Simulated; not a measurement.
# TbAg2, r2SCAN: a self-consistent calculation at fixed positions

Program: an electronic-structure code (development build), plane waves with its own PAW datasets. The cell is a known structure type with other elements put in, then strained and with its atoms displaced. It was generated, and needn't be a real material.

## Input

Lengths are in Å, energies in eV and positions fractional. Keys for the starting density, mixing and convergence are left out.

```yaml
crystal:
  lattice:
    - [2.373974, 4.088802, 0.006642]
    - [-2.361614, 4.081667, 0.004322]
    - [0.003335, 0.009099, 6.818325]
  atoms:
    - { symbol: Tb, position: [0.967272, 0.01922, 0.023141] }
    - { symbol: Ag, position: [0.328597, 0.316811, 0.509075] }
    - { symbol: Ag, position: [0.721614, 0.65339, 0.519324] }
kpoints:
  mp_grid: { grid: [5, 5, 3], shift: [0.5, 0.0, 0.0] }
magnetization:
  spin_polarized: true
scf:
  occupations: { method: fermi_dirac }
hamiltonian:
  pseudopotentials: { kind: paw }
  xc: r2scan
basis:
  ecutwfc: 500
```

## Result

- Free energy: -25161.8632 eV per cell, -8387.2877 eV per atom (its zero depends on the PAW datasets)
- Energy extrapolated to zero smearing: -25161.7911 eV per cell
- Valence electrons: 57
- k-points at the start of the run: 38
- Spin: collinear
- Total spin moment of the cell: about 6.0 μB

Electrons near each atom are the smooth valence density's integral over a sphere (radii in Å: Tb 1.40, Ag 1.40). The spheres may overlap, only waves up to 11 Å⁻¹ are summed, and the values aren't ionic charges. The spin moments are the program's own, from other spheres that don't overlap.

| Atom | Electrons | Spin moment, μB |
|---|---|---|
| Tb 1 | 16.52 | 5.73 |
| Ag 2 | 17.99 | 0.00 |
| Ag 3 | 18.00 | 0.00 |

Long-wave Fourier components of the smooth valence density, as its integral over the cell times exp(-iG·r), in electrons:

| h k l | d, Å | Re | Im |
|---|---|---|---|
| 0 0 1 | 6.818 | -18.3 | 0.69 |
| 1 0 0 | 4.103 | 3.71 | 4.40 |
| 0 1 0 | 4.092 | -1.06 | -3.05 |
| 1 1 0 | 4.085 | -6.16 | 2.45 |
| 1 0 1 | 3.519 | 20.8 | -1.27 |
| 1 0 -1 | 3.512 | 22.0 | 3.70 |
| 0 1 1 | 3.509 | 25.2 | -3.30 |
| 1 1 1 | 3.509 | 31.6 | -3.69 |
| 0 1 -1 | 3.508 | 27.0 | 2.95 |
| 1 1 -1 | 3.500 | 30.2 | 3.35 |
| 0 0 2 | 3.409 | 39.1 | -8.49 |
| 1 0 2 | 2.625 | 4.78 | 1.10 |
| 1 1 2 | 2.621 | -5.25 | 1.69 |
| 0 1 2 | 2.620 | -0.14 | -3.38 |

This state isn't known to be the ground state. An open f shell has many self-consistent states, and a run often ends in a higher one.
